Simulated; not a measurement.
# P4Ni4Y2, PBE: a self-consistent calculation at fixed positions

Program: an electronic-structure code (development build), plane waves with its own PAW datasets. The cell is strained, with displaced atoms. It was generated, and needn't be a real material.

## Input

Lengths are in Å, energies in eV and positions fractional. Keys for the starting density, mixing and convergence are left out.

```yaml
crystal:
  lattice:
    - [-1.957464, 1.949699, 4.71147]
    - [3.920967, -0.013192, 0.007953]
    - [1.931079, 5.926416, -4.754353]
  atoms:
    - { symbol: P, position: [0.075069, 0.377668, 0.316519] }
    - { symbol: P, position: [0.561679, 0.380591, 0.809705] }
    - { symbol: P, position: [0.438886, 0.62569, 0.189562] }
    - { symbol: P, position: [0.933036, 0.630844, 0.685684] }
    - { symbol: Ni, position: [0.120257, 0.238481, 0.618698] }
    - { symbol: Ni, position: [0.61624, 0.243135, 0.126244] }
    - { symbol: Ni, position: [0.386416, 0.750973, 0.877251] }
    - { symbol: Ni, position: [0.873126, 0.749577, 0.379193] }
    - { symbol: "Y", position: [0.985814, 0.992411, 0.000938] }
    - { symbol: "Y", position: [0.494756, 0.991702, 0.497684] }
kpoints:
  mp_grid: { grid: [4, 5, 3], shift: [0.5, 0.5, 0.0] }
magnetization:
  spin_polarized: false
scf:
  occupations: { method: fermi_dirac }
  lower_state_search: "off"
hamiltonian:
  pseudopotentials: { kind: paw }
  xc: pbe
basis:
  ecutwfc: 420
```

## Result

- Free energy: -34089.1609 eV per cell, -3408.9161 eV per atom (its zero depends on the PAW datasets)
- Energy extrapolated to zero smearing: -34089.1083 eV per cell
- Valence electrons: 114
- k-points at the start of the run: 30
- Spin: not polarised

Electrons near each atom are the smooth valence density's integral over a sphere (radii in Å: P 1.39, Ni 1.38, Y 1.40). The spheres may overlap, only waves up to 11 Å⁻¹ are summed, and the values aren't ionic charges.

| Atom | Electrons |
|---|---|
| P 1 | 4.94 |
| P 2 | 4.95 |
| P 3 | 4.99 |
| P 4 | 4.93 |
| Ni 5 | 18.11 |
| Ni 6 | 18.05 |
| Ni 7 | 18.06 |
| Ni 8 | 18.09 |
| Y 9 | 8.92 |
| Y 10 | 8.95 |

Long-wave Fourier components of the smooth valence density, as its integral over the cell times exp(-iG·r), in electrons:

| h k l | d, Å | Re | Im |
|---|---|---|---|
| 0 0 1 | 7.298 | -0.97 | -0.60 |
| 1 0 0 | 4.894 | -1.41 | 0.99 |
| 1 0 -1 | 4.726 | -47.8 | 0.35 |
| 0 0 2 | 3.649 | 7.95 | 0.17 |
| 0 1 0 | 3.627 | 7.50 | 0.86 |
| 1 0 1 | 3.621 | 2.35 | 0.97 |
| 1 -1 -1 | 3.616 | 4.93 | 0.02 |
| 1 -1 0 | 3.455 | 1.71 | 0.59 |
| 0 1 1 | 3.441 | -0.85 | 0.57 |
| 1 0 -2 | 3.423 | 2.32 | 0.52 |
| 0 1 -1 | 3.084 | 0.46 | 0.08 |
| 1 -1 -2 | 3.062 | 2.49 | 0.99 |
| 1 -1 1 | 2.788 | -37.1 | 1.47 |
| 0 1 2 | 2.769 | -37.0 | -0.86 |

This state isn't known to be the ground state.
